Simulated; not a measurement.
# O10Mo2V2, PBE: a self-consistent calculation at fixed positions

Program: an electronic-structure code (development build), plane waves with its own PAW datasets. The cell matches entry 1535988 of the Crystallography Open Database, at 0.980 times its volume per atom.

## Input

Lengths are in Å, energies in eV and positions fractional. Keys for the starting density, mixing and convergence are left out.

```yaml
crystal:
  lattice:
    - [6.562795, 0.0, 0.0]
    - [0.0, 6.562795, 0.0]
    - [0.0, 0.0, 4.235554]
  atoms:
    - { symbol: O, position: [0.25, 0.25, 0.2327] }
    - { symbol: O, position: [0.75, 0.75, 0.7673] }
    - { symbol: O, position: [0.7034, 0.4623, 0.2597] }
    - { symbol: O, position: [0.0377, 0.7034, 0.2597] }
    - { symbol: O, position: [0.7966, 0.0377, 0.2597] }
    - { symbol: O, position: [0.4623, 0.7966, 0.2597] }
    - { symbol: O, position: [0.2966, 0.5377, 0.7403] }
    - { symbol: O, position: [0.9623, 0.2966, 0.7403] }
    - { symbol: O, position: [0.2034, 0.9623, 0.7403] }
    - { symbol: O, position: [0.5377, 0.2034, 0.7403] }
    - { symbol: Mo, position: [0.25, 0.75, 0.5] }
    - { symbol: Mo, position: [0.75, 0.25, 0.5] }
    - { symbol: V, position: [0.25, 0.25, 0.8395] }
    - { symbol: V, position: [0.75, 0.75, 0.1605] }
kpoints:
  mp_grid: { grid: [3, 3, 4], shift: [0.5, 0.5, 0.5] }
magnetization:
  spin_polarized: false
scf:
  occupations: { method: fermi_dirac, width: 0.1348 }
  lower_state_search: "off"
hamiltonian:
  pseudopotentials: { kind: paw }
  xc: pbe
basis:
  ecutwfc: 420
```

## Result

- Free energy: -21415.9503 eV per cell, -1529.7107 eV per atom (its zero depends on the PAW datasets)
- Energy extrapolated to zero smearing: -21415.8065 eV per cell
- Valence electrons: 114
- k-points at the start of the run: 6
- Spin: not polarised

Electrons near each atom are the smooth valence density's integral over a sphere (radii in Å: O 0.95, Mo 1.40, V 1.40). The spheres may overlap, only waves up to 11 Å⁻¹ are summed, and the values aren't ionic charges.

| Atom | Electrons |
|---|---|
| O 1 | 5.63 |
| O 2 | 5.63 |
| O 3 | 5.79 |
| O 4 | 5.79 |
| O 5 | 5.79 |
| O 6 | 5.79 |
| O 7 | 5.79 |
| O 8 | 5.79 |
| O 9 | 5.79 |
| O 10 | 5.79 |
| Mo 11 | 14.58 |
| Mo 12 | 14.58 |
| V 13 | 13.45 |
| V 14 | 13.45 |

Long-wave Fourier components of the smooth valence density, as its integral over the cell times exp(-iG·r), in electrons:

| h k l | d, Å | Re | Im |
|---|---|---|---|
| 1 1 0 | 4.641 | -0.99 | 0.00 |
| 1 -1 0 | 4.641 | 0.99 | 0.00 |
| 0 0 1 | 4.236 | -10.3 | 0.00 |
| 0 1 1 | 3.559 | 19.7 | 0.00 |
| 0 1 -1 | 3.559 | -19.7 | 0.00 |
| 1 0 1 | 3.559 | 19.7 | 0.00 |
| 1 0 -1 | 3.559 | -19.7 | 0.00 |
| 0 2 0 | 3.281 | -41.8 | 0.00 |
| 2 0 0 | 3.281 | -41.8 | 0.00 |
| 1 1 1 | 3.128 | -26.2 | 0.00 |
| 1 1 -1 | 3.128 | -26.2 | 0.00 |
| 1 -1 1 | 3.128 | 26.2 | 0.00 |
| 1 -1 -1 | 3.128 | 26.2 | 0.00 |
| 0 2 1 | 2.594 | 3.97 | 0.00 |

This state isn't known to be the ground state.
